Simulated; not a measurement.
# La, LDA: a self-consistent calculation at fixed positions

Program: an electronic-structure code (development build), plane waves with its own PAW datasets. The cell is a known structure type with other elements put in, at an estimated volume. It was generated, and needn't be a real material.

## Input

Lengths are in Å, energies in eV and positions fractional. Keys for the starting density, mixing and convergence are left out.

```yaml
crystal:
  lattice:
    - [-2.454997, 2.454997, 2.639725]
    - [2.454997, -2.454997, 2.639725]
    - [2.454997, 2.454997, -2.639725]
  atoms:
    - { symbol: La, position: [0.0, 0.0, 0.0] }
kpoints:
  mp_grid: { grid: [5, 5, 5], shift: [0.0, 0.0, 0.0] }
magnetization:
  spin_polarized: false
scf:
  occupations: { method: cold, width: 0.0181 }
  lower_state_search: "off"
hamiltonian:
  pseudopotentials: { kind: paw }
  xc: lda
basis:
  ecutwfc: 420
```

## Result

- Free energy: -6074.8880 eV per cell, -6074.8880 eV per atom (its zero depends on the PAW datasets)
- Energy extrapolated to zero smearing: -6074.8880 eV per cell
- Valence electrons: 11
- k-points at the start of the run: 18
- Spin: not polarised

Electrons near each atom are the smooth valence density's integral over a sphere (radii in Å: La 1.40). The spheres may overlap, only waves up to 11 Å⁻¹ are summed, and the values aren't ionic charges.

| Atom | Electrons |
|---|---|
| La 1 | 8.04 |

Long-wave Fourier components of the smooth valence density, as its integral over the cell times exp(-iG·r), in electrons:

| h k l | d, Å | Re | Im |
|---|---|---|---|
| 0 1 0 | 3.595 | 5.08 | 0.00 |
| 0 1 -1 | 3.595 | 5.08 | 0.00 |
| 1 0 0 | 3.595 | 5.08 | 0.00 |
| 1 0 -1 | 3.595 | 5.08 | 0.00 |
| 0 0 1 | 3.472 | 4.85 | 0.00 |
| 1 -1 0 | 3.472 | 4.85 | 0.00 |
| 1 1 -1 | 2.640 | 3.22 | 0.00 |
| 1 -1 1 | 2.455 | 2.81 | 0.00 |
| 1 -1 -1 | 2.455 | 2.81 | 0.00 |
| 0 2 -1 | 2.101 | 1.77 | 0.00 |
| 1 1 0 | 2.101 | 1.77 | 0.00 |
| 1 1 -2 | 2.101 | 1.77 | 0.00 |
| 2 0 -1 | 2.101 | 1.77 | 0.00 |
| 0 1 1 | 2.027 | 1.55 | 0.00 |

This state isn't known to be the ground state.
